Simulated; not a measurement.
# Re4Sb2O6Cl4, PBE: a self-consistent calculation at fixed positions

Program: an electronic-structure code (development build), plane waves with its own PAW datasets. The cell is a known structure type with other elements put in, at an estimated volume. It was generated, and needn't be a real material.

## Input

Lengths are in Å, energies in eV and positions fractional. Keys for the starting density, mixing and convergence are left out.

```yaml
crystal:
  lattice:
    - [6.045257, 0.0, 0.0]
    - [0.0, 5.210615, 0.0]
    - [-0.105542, 0.0, 8.763576]
  atoms:
    - { symbol: Re, position: [0.28878, 0.25, 0.44178] }
    - { symbol: Re, position: [0.71122, 0.75, 0.55822] }
    - { symbol: Re, position: [0.52952, 0.25, 0.8391] }
    - { symbol: Re, position: [0.47048, 0.75, 0.1609] }
    - { symbol: Sb, position: [0.7734, 0.25, 0.3127] }
    - { symbol: Sb, position: [0.2266, 0.75, 0.6873] }
    - { symbol: O, position: [0.7415, 0.25, 0.121] }
    - { symbol: O, position: [0.2585, 0.75, 0.879] }
    - { symbol: O, position: [0.5955, 0.0144, 0.3519] }
    - { symbol: O, position: [0.4045, 0.5144, 0.6481] }
    - { symbol: O, position: [0.4045, 0.9856, 0.6481] }
    - { symbol: O, position: [0.5955, 0.4856, 0.3519] }
    - { symbol: Cl, position: [0.2403, 0.25, 0.0987] }
    - { symbol: Cl, position: [0.7597, 0.75, 0.9013] }
    - { symbol: Cl, position: [0.8862, 0.25, 0.6587] }
    - { symbol: Cl, position: [0.1138, 0.75, 0.3413] }
kpoints:
  mp_grid: { grid: [3, 4, 2], shift: [0.0, 0.5, 0.5] }
magnetization:
  spin_polarized: false
scf:
  occupations: { method: fermi_dirac, width: 0.016 }
  lower_state_search: "off"
hamiltonian:
  pseudopotentials: { kind: paw }
  xc: pbe
basis:
  ecutwfc: 420
```

## Result

- Free energy: -64130.4738 eV per cell, -4008.1546 eV per atom (its zero depends on the PAW datasets)
- Energy extrapolated to zero smearing: -64130.4617 eV per cell
- Valence electrons: 154
- k-points at the start of the run: 6
- Spin: not polarised

Electrons near each atom are the smooth valence density's integral over a sphere (radii in Å: Re 1.40, Sb 1.40, O 0.95, Cl 1.28). The spheres may overlap, only waves up to 11 Å⁻¹ are summed, and the values aren't ionic charges.

| Atom | Electrons |
|---|---|
| Re 1 | 13.08 |
| Re 2 | 13.08 |
| Re 3 | 12.96 |
| Re 4 | 12.96 |
| Sb 5 | 15.64 |
| Sb 6 | 15.64 |
| O 7 | 5.81 |
| O 8 | 5.81 |
| O 9 | 5.90 |
| O 10 | 5.90 |
| O 11 | 5.90 |
| O 12 | 5.90 |
| Cl 13 | 6.07 |
| Cl 14 | 6.07 |
| Cl 15 | 6.15 |
| Cl 16 | 6.15 |

Long-wave Fourier components of the smooth valence density, as its integral over the cell times exp(-iG·r), in electrons:

| h k l | d, Å | Re | Im |
|---|---|---|---|
| 0 0 1 | 8.764 | -23.4 | 0.00 |
| 1 0 0 | 6.045 | -36.3 | 0.00 |
| 1 0 -1 | 5.004 | -16.8 | 0.00 |
| 1 0 1 | 4.948 | 13.0 | 0.00 |
| 0 1 1 | 4.479 | -16.4 | 0.00 |
| 0 1 -1 | 4.479 | 16.4 | 0.00 |
| 0 0 2 | 4.382 | -15.1 | 0.00 |
| 1 1 0 | 3.947 | 12.9 | 0.00 |
| 1 -1 0 | 3.947 | -12.9 | 0.00 |
| 1 1 -1 | 3.609 | 18.7 | 0.00 |
| 1 -1 -1 | 3.609 | -18.7 | 0.00 |
| 1 1 1 | 3.588 | -2.18 | 0.00 |
| 1 -1 1 | 3.588 | 2.18 | 0.00 |
| 1 0 -2 | 3.568 | 13.2 | 0.00 |

This state isn't known to be the ground state.
